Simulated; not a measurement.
# Ca4H4Br4, PBE: a self-consistent calculation at fixed positions

Program: an electronic-structure code (development build), plane waves with its own PAW datasets. The cell is a slab in vacuum. It was generated, and needn't be a real material.

## Input

Lengths are in Å, energies in eV and positions fractional. Keys for the starting density, mixing and convergence are left out.

```yaml
crystal:
  lattice:
    - [7.847122, 0.0, 0.0]
    - [-0.041625, 3.824519, 0.0]
    - [0.0, 0.0, 19.74504]
  atoms:
    - { symbol: Ca, position: [0.133239, 0.952277, 0.152867] }
    - { symbol: Ca, position: [0.149861, 0.922584, 0.345638] }
    - { symbol: Ca, position: [0.864335, 0.53168, 0.05236] }
    - { symbol: Ca, position: [0.894498, 0.4593, 0.24864] }
    - { symbol: H, position: [0.008103, 0.065986, 0.034451] }
    - { symbol: H, position: [0.987765, 0.008039, 0.238467] }
    - { symbol: H, position: [0.984663, 0.460572, 0.136235] }
    - { symbol: H, position: [0.99879, 0.45427, 0.339135] }
    - { symbol: Br, position: [0.668274, 0.979807, 0.143231] }
    - { symbol: Br, position: [0.658689, 0.937886, 0.335893] }
    - { symbol: Br, position: [0.343331, 0.474209, 0.042486] }
    - { symbol: Br, position: [0.275081, 0.525824, 0.252799] }
kpoints:
  mp_grid: { grid: [3, 5, 1], shift: [0.0, 0.5, 0.0] }
magnetization:
  spin_polarized: false
scf:
  occupations: { method: fermi_dirac }
  lower_state_search: "off"
hamiltonian:
  pseudopotentials: { kind: paw }
  xc: pbe
basis:
  ecutwfc: 420
```

## Result

- Free energy: -18474.6347 eV per cell, -1539.5529 eV per atom (its zero depends on the PAW datasets)
- Energy extrapolated to zero smearing: -18474.6302 eV per cell
- Valence electrons: 72
- k-points at the start of the run: 8
- Spin: not polarised

Electrons near each atom are the smooth valence density's integral over a sphere (radii in Å: Ca 1.40, H 0.66, Br 1.40). The spheres may overlap, only waves up to 11 Å⁻¹ are summed, and the values aren't ionic charges.

| Atom | Electrons |
|---|---|
| Ca 1 | 8.48 |
| Ca 2 | 8.47 |
| Ca 3 | 8.46 |
| Ca 4 | 8.60 |
| H 5 | 0.64 |
| H 6 | 0.74 |
| H 7 | 0.71 |
| H 8 | 0.69 |
| Br 9 | 6.07 |
| Br 10 | 6.04 |
| Br 11 | 6.01 |
| Br 12 | 6.20 |

Long-wave Fourier components of the smooth valence density, as the integral over the cell of the density times exp(-iG·r), in electrons:

| h k l | d, Å | Re | Im |
|---|---|---|---|
| 0 0 1 | 19.745 | 18.0 | -51.9 |
| 0 0 2 | 9.873 | -14.6 | -10.3 |
| 1 0 0 | 7.847 | 16.9 | -1.99 |
| 1 0 1 | 7.292 | 1.77 | -11.6 |
| 1 0 -1 | 7.292 | 5.63 | 15.3 |
| 0 0 3 | 6.582 | 10.4 | -4.22 |
| 1 0 2 | 6.143 | -3.81 | -1.15 |
| 1 0 -2 | 6.143 | -9.04 | 5.38 |
| 1 0 3 | 5.043 | 1.80 | 0.94 |
| 1 0 -3 | 5.043 | -1.41 | -2.66 |
| 0 0 4 | 4.936 | -1.86 | -15.5 |
| 1 0 4 | 4.178 | 3.60 | -0.14 |
| 1 0 -4 | 4.178 | -0.51 | 3.32 |
| 0 0 5 | 3.949 | -2.88 | -0.42 |

This state isn't known to be the ground state.
